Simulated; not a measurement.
# CdCsCl3, PBE: a self-consistent calculation at fixed positions

Program: an electronic-structure code (development build), plane waves with its own PAW datasets. The cell is a known structure type with other elements put in, at an estimated volume. It was generated, and needn't be a real material.

## Input

Lengths are in Å, energies in eV and positions fractional. Keys for the starting density, mixing and convergence are left out.

```yaml
crystal:
  lattice:
    - [5.428084, 0.0, 0.0]
    - [0.0, 5.428084, 0.0]
    - [0.0, 0.0, 5.428084]
  atoms:
    - { symbol: Cd, position: [0.5, 0.5, 0.5] }
    - { symbol: Cs, position: [0.0, 0.0, 0.0] }
    - { symbol: Cl, position: [0.0, 0.5, 0.5] }
    - { symbol: Cl, position: [0.5, 0.0, 0.5] }
    - { symbol: Cl, position: [0.5, 0.5, 0.0] }
kpoints:
  mp_grid: { grid: [4, 4, 4], shift: [0.5, 0.5, 0.5] }
magnetization:
  spin_polarized: false
scf:
  occupations: { method: fermi_dirac }
  lower_state_search: "off"
hamiltonian:
  pseudopotentials: { kind: paw }
  xc: pbe
basis:
  ecutwfc: 420
```

## Result

- Free energy: -17171.1216 eV per cell, -3434.2243 eV per atom (its zero depends on the PAW datasets)
- Energy extrapolated to zero smearing: -17171.1216 eV per cell
- Valence electrons: 50
- k-points at the start of the run: 4
- Spin: not polarised

Electrons near each atom are the smooth valence density's integral over a sphere (radii in Å: Cd 1.40, Cs 1.40, Cl 1.28). The spheres may overlap, only waves up to 11 Å⁻¹ are summed, and the values aren't ionic charges.

| Atom | Electrons |
|---|---|
| Cd 1 | 18.46 |
| Cs 2 | 6.67 |
| Cl 3 | 6.19 |
| Cl 4 | 6.19 |
| Cl 5 | 6.19 |

Long-wave Fourier components of the smooth valence density, as its integral over the cell times exp(-iG·r), in electrons:

| h k l | d, Å | Re | Im |
|---|---|---|---|
| 0 0 1 | 5.428 | -16.8 | 0.00 |
| 0 1 0 | 5.428 | -16.8 | 0.00 |
| 1 0 0 | 5.428 | -16.8 | 0.00 |
| 0 1 1 | 3.838 | 15.0 | 0.00 |
| 0 1 -1 | 3.838 | 15.0 | 0.00 |
| 1 0 1 | 3.838 | 15.0 | 0.00 |
| 1 0 -1 | 3.838 | 15.0 | 0.00 |
| 1 1 0 | 3.838 | 15.0 | 0.00 |
| 1 -1 0 | 3.838 | 15.0 | 0.00 |
| 1 1 1 | 3.134 | 0.71 | 0.00 |
| 1 1 -1 | 3.134 | 0.71 | 0.00 |
| 1 -1 1 | 3.134 | 0.71 | 0.00 |
| 1 -1 -1 | 3.134 | 0.71 | 0.00 |
| 0 0 2 | 2.714 | 23.9 | 0.00 |

This state isn't known to be the ground state.
